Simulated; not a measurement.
# K4I3Sn, PBE: a self-consistent calculation at fixed positions

Program: an electronic-structure code (development build), plane waves with its own PAW datasets. The cell is a known structure type with other elements put in, then strained and with its atoms displaced. It was generated, and needn't be a real material.

## Input

Lengths are in Å, energies in eV and positions fractional. Keys for the starting density, mixing and convergence are left out.

```yaml
crystal:
  lattice:
    - [7.442167, -0.070302, 0.028217]
    - [-0.070302, 7.042076, 0.113272]
    - [0.028217, 0.113272, 7.327299]
  atoms:
    - { symbol: K, position: [0.980722, 0.996121, 0.98084] }
    - { symbol: K, position: [0.496635, 0.461167, 0.004494] }
    - { symbol: K, position: [0.509831, 0.054456, 0.496259] }
    - { symbol: K, position: [0.00156, 0.511944, 0.48118] }
    - { symbol: I, position: [0.045975, 0.49427, 0.979802] }
    - { symbol: I, position: [0.00405, 0.988622, 0.491869] }
    - { symbol: I, position: [0.511025, 0.068219, 0.977065] }
    - { symbol: Sn, position: [0.476437, 0.489369, 0.461288] }
kpoints:
  mp_grid: { grid: [3, 3, 3], shift: [0.5, 0.0, 0.0] }
magnetization:
  spin_polarized: false
scf:
  occupations: { method: fermi_dirac }
  lower_state_search: "off"
hamiltonian:
  pseudopotentials: { kind: paw }
  xc: pbe
basis:
  ecutwfc: 420
```

## Result

- Free energy: -34720.2610 eV per cell, -4340.0326 eV per atom (its zero depends on the PAW datasets)
- Energy extrapolated to zero smearing: -34720.1042 eV per cell
- Valence electrons: 101
- k-points at the start of the run: 14
- Spin: not polarised

Electrons near each atom are the smooth valence density's integral over a sphere (radii in Å: K 1.40, I 1.40, Sn 1.40). The spheres may overlap, only waves up to 11 Å⁻¹ are summed, and the values aren't ionic charges.

| Atom | Electrons |
|---|---|
| K 1 | 7.80 |
| K 2 | 7.91 |
| K 3 | 7.83 |
| K 4 | 7.82 |
| I 5 | 15.13 |
| I 6 | 15.12 |
| I 7 | 15.17 |
| Sn 8 | 12.12 |

Long-wave Fourier components of the smooth valence density, as its integral over the cell times exp(-iG·r), in electrons:

| h k l | d, Å | Re | Im |
|---|---|---|---|
| 1 0 0 | 7.441 | 2.40 | -4.45 |
| 0 0 1 | 7.324 | 3.01 | -0.02 |
| 0 1 0 | 7.038 | 1.26 | -10.4 |
| 1 0 1 | 5.241 | -3.97 | 1.34 |
| 1 0 -1 | 5.199 | -3.65 | -2.78 |
| 1 -1 0 | 5.164 | -1.15 | -4.18 |
| 0 1 1 | 5.157 | -3.16 | -2.52 |
| 1 1 0 | 5.064 | -0.57 | 19.5 |
| 0 1 -1 | 4.997 | -4.50 | -9.96 |
| 1 -1 -1 | 4.256 | -22.0 | 6.39 |
| 1 1 1 | 4.222 | -22.3 | 1.30 |
| 1 -1 1 | 4.186 | -21.7 | -3.50 |
| 1 1 -1 | 4.111 | -20.6 | 10.8 |
| 2 0 0 | 3.720 | 66.5 | -5.18 |

This state isn't known to be the ground state.
